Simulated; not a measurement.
# Pr8Co8Al4C4, PBE: a self-consistent calculation at fixed positions

Program: an electronic-structure code (development build), plane waves with its own PAW datasets. The cell is strained, with displaced atoms. It was generated, and needn't be a real material.

## Input

Lengths are in Å, energies in eV and positions fractional. Keys for the starting density, mixing and convergence are left out.

```yaml
crystal:
  lattice:
    - [-4.095613, -0.055639, 8.819863]
    - [8.253013, 0.031999, 0.028847]
    - [0.023696, 6.130013, -0.027409]
  atoms:
    - { symbol: Pr, position: [0.190571, 0.342331, 0.002854] }
    - { symbol: Pr, position: [0.188415, 0.843208, 0.997068] }
    - { symbol: Pr, position: [0.692286, 0.346687, 0.497804] }
    - { symbol: Pr, position: [0.689143, 0.844401, 0.497131] }
    - { symbol: Pr, position: [0.308049, 0.152763, 0.501591] }
    - { symbol: Pr, position: [0.308688, 0.650753, 0.501919] }
    - { symbol: Pr, position: [0.809654, 0.156696, 0.996573] }
    - { symbol: Pr, position: [0.807303, 0.65693, 0.00153] }
    - { symbol: Co, position: [0.997566, 0.999986, 0.291747] }
    - { symbol: Co, position: [0.998285, 0.499885, 0.289409] }
    - { symbol: Co, position: [0.49964, 0.00111, 0.794885] }
    - { symbol: Co, position: [0.501698, 0.505891, 0.793505] }
    - { symbol: Co, position: [0.999087, 0.998632, 0.704762] }
    - { symbol: Co, position: [0.00134, 0.500174, 0.707778] }
    - { symbol: Co, position: [0.496964, 0.999619, 0.208055] }
    - { symbol: Co, position: [0.498159, 0.49744, 0.206991] }
    - { symbol: Al, position: [0.00027, 0.249818, 0.502916] }
    - { symbol: Al, position: [0.998556, 0.74839, 0.502861] }
    - { symbol: Al, position: [0.498849, 0.248564, 0.000527] }
    - { symbol: Al, position: [0.49937, 0.749053, 0.001485] }
    - { symbol: C, position: [0.99836, 0.996501, 0.998592] }
    - { symbol: C, position: [0.997196, 0.496488, 0.006052] }
    - { symbol: C, position: [0.500008, 0.997545, 0.498316] }
    - { symbol: C, position: [0.496035, 0.495419, 0.496487] }
kpoints:
  mp_grid: { grid: [2, 3, 3], shift: [0.5, 0.0, 0.0] }
magnetization:
  spin_polarized: false
scf:
  occupations: { method: gaussian, width: 0.129 }
  lower_state_search: "off"
hamiltonian:
  pseudopotentials: { kind: paw }
  xc: pbe
basis:
  ecutwfc: 420
```

## Result

- Free energy: -99642.3636 eV per cell, -4151.7652 eV per atom (its zero depends on the PAW datasets)
- Energy extrapolated to zero smearing: -99641.7472 eV per cell
- Valence electrons: 268
- k-points at the start of the run: 9
- Spin: not polarised

Electrons near each atom are the smooth valence density's integral over a sphere (radii in Å: Pr 1.40, Co 1.39, Al 1.40, C 1.06). The spheres may overlap, only waves up to 11 Å⁻¹ are summed, and the values aren't ionic charges.

| Atom | Electrons |
|---|---|
| Pr 1 | 10.43 |
| Pr 2 | 10.43 |
| Pr 3 | 10.42 |
| Pr 4 | 10.43 |
| Pr 5 | 10.43 |
| Pr 6 | 10.43 |
| Pr 7 | 10.43 |
| Pr 8 | 10.43 |
| Co 9 | 17.15 |
| Co 10 | 17.25 |
| Co 11 | 17.12 |
| Co 12 | 17.12 |
| Co 13 | 17.17 |
| Co 14 | 17.11 |
| Co 15 | 17.19 |
| Co 16 | 17.21 |
| Al 17 | 2.28 |
| Al 18 | 2.28 |
| Al 19 | 2.28 |
| Al 20 | 2.29 |
| C 21 | 3.93 |
| C 22 | 3.97 |
| C 23 | 3.92 |
| C 24 | 3.93 |

Long-wave Fourier components of the smooth valence density, as its integral over the cell times exp(-iG·r), in electrons:

| h k l | d, Å | Re | Im |
|---|---|---|---|
| 1 0 0 | 8.834 | 0.18 | 0.08 |
| 0 1 0 | 7.497 | -0.18 | 0.35 |
| 1 -1 0 | 7.457 | 0.43 | 0.23 |
| 0 0 1 | 6.130 | 0.45 | -0.39 |
| 1 0 -1 | 5.057 | 0.94 | -0.02 |
| 1 0 1 | 5.015 | 1.33 | 0.21 |
| 1 1 0 | 4.810 | -0.12 | -0.31 |
| 2 -1 0 | 4.778 | -0.14 | 0.21 |
| 1 -1 -1 | 4.761 | 0.14 | -0.02 |
| 0 1 1 | 4.753 | -0.98 | 0.46 |
| 0 1 -1 | 4.738 | 0.62 | -0.37 |
| 1 -1 1 | 4.710 | -0.82 | -0.47 |
| 2 0 0 | 4.417 | 86.6 | 1.28 |
| 1 -2 0 | 4.126 | 0.03 | -1.54 |

This state isn't known to be the ground state.
